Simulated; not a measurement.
# Bi4Pb2CdS8, PBE: a self-consistent calculation at fixed positions

Program: an electronic-structure code (development build), plane waves with its own PAW datasets. The cell is a crystal's, with a point defect. It was generated, and needn't be a real material.

## Input

Lengths are in Å, energies in eV and positions fractional. Keys for the starting density, mixing and convergence are left out.

```yaml
crystal:
  lattice:
    - [-0.004138, 4.117533, -0.004672]
    - [6.43728, -2.065552, -0.02296]
    - [2.598108, 0.014709, -15.317431]
  atoms:
    - { symbol: Bi, position: [0.626517, 0.503575, 0.884249] }
    - { symbol: Bi, position: [0.275179, 0.505704, 0.131367] }
    - { symbol: Bi, position: [0.249939, 0.712433, 0.554313] }
    - { symbol: Bi, position: [0.687618, 0.317056, 0.422852] }
    - { symbol: Pb, position: [0.118537, 0.118792, 0.703461] }
    - { symbol: Pb, position: [0.944361, 0.886283, 0.329154] }
    - { symbol: Cd, position: [0.944872, 0.979618, 0.006045] }
    - { symbol: S, position: [0.712058, 0.25164, 0.06605] }
    - { symbol: S, position: [0.43862, 0.741084, 0.967003] }
    - { symbol: S, position: [0.129307, 0.234501, 0.841237] }
    - { symbol: S, position: [0.930158, 0.801822, 0.149769] }
    - { symbol: S, position: [0.022131, 0.071114, 0.474259] }
    - { symbol: S, position: [0.292092, 0.582635, 0.383373] }
    - { symbol: S, position: [0.361789, 0.824441, 0.746545] }
    - { symbol: S, position: [0.619772, 0.214068, 0.261757] }
kpoints:
  mp_grid: { grid: [5, 3, 2], shift: [0.5, 0.5, 0.5] }
magnetization:
  spin_polarized: false
scf:
  occupations: { method: fermi_dirac }
  lower_state_search: "off"
hamiltonian:
  pseudopotentials: { kind: paw }
  xc: pbe
basis:
  ecutwfc: 420
```

## Result

- Free energy: -88871.7215 eV per cell, -5924.7814 eV per atom (its zero depends on the PAW datasets)
- Energy extrapolated to zero smearing: -88871.6900 eV per cell
- Valence electrons: 156
- k-points at the start of the run: 15
- Spin: not polarised

Electrons near each atom are the smooth valence density's integral over a sphere (radii in Å: Bi 1.40, Pb 1.40, Cd 1.40, S 1.32). The spheres may overlap, only waves up to 11 Å⁻¹ are summed, and the values aren't ionic charges.

| Atom | Electrons |
|---|---|
| Bi 1 | 12.72 |
| Bi 2 | 12.58 |
| Bi 3 | 12.60 |
| Bi 4 | 12.82 |
| Pb 5 | 12.05 |
| Pb 6 | 11.91 |
| Cd 7 | 18.85 |
| S 8 | 5.20 |
| S 9 | 5.42 |
| S 10 | 5.45 |
| S 11 | 5.32 |
| S 12 | 5.37 |
| S 13 | 5.34 |
| S 14 | 5.21 |
| S 15 | 5.18 |

Long-wave Fourier components of the smooth valence density, as its integral over the cell times exp(-iG·r), in electrons:

| h k l | d, Å | Re | Im |
|---|---|---|---|
| 0 0 1 | 15.307 | 10.4 | -8.41 |
| 0 0 2 | 7.654 | 19.3 | 10.1 |
| 0 1 0 | 6.340 | 7.57 | 3.20 |
| 0 1 1 | 6.248 | 2.19 | 5.42 |
| 0 1 -1 | 5.533 | -1.61 | -3.22 |
| 0 1 2 | 5.353 | 8.51 | 2.96 |
| 0 0 3 | 5.102 | 9.28 | -15.5 |
| 0 1 -2 | 4.518 | -7.43 | 11.3 |
| 0 1 3 | 4.356 | 19.4 | -3.01 |
| 1 -1 0 | 3.919 | 21.6 | 3.79 |
| 1 0 0 | 3.913 | 17.2 | -4.54 |
| 1 -1 -1 | 3.844 | 26.0 | 3.61 |
| 1 0 1 | 3.842 | 15.0 | 5.97 |
| 0 0 4 | 3.827 | -2.26 | 1.61 |

This state isn't known to be the ground state.
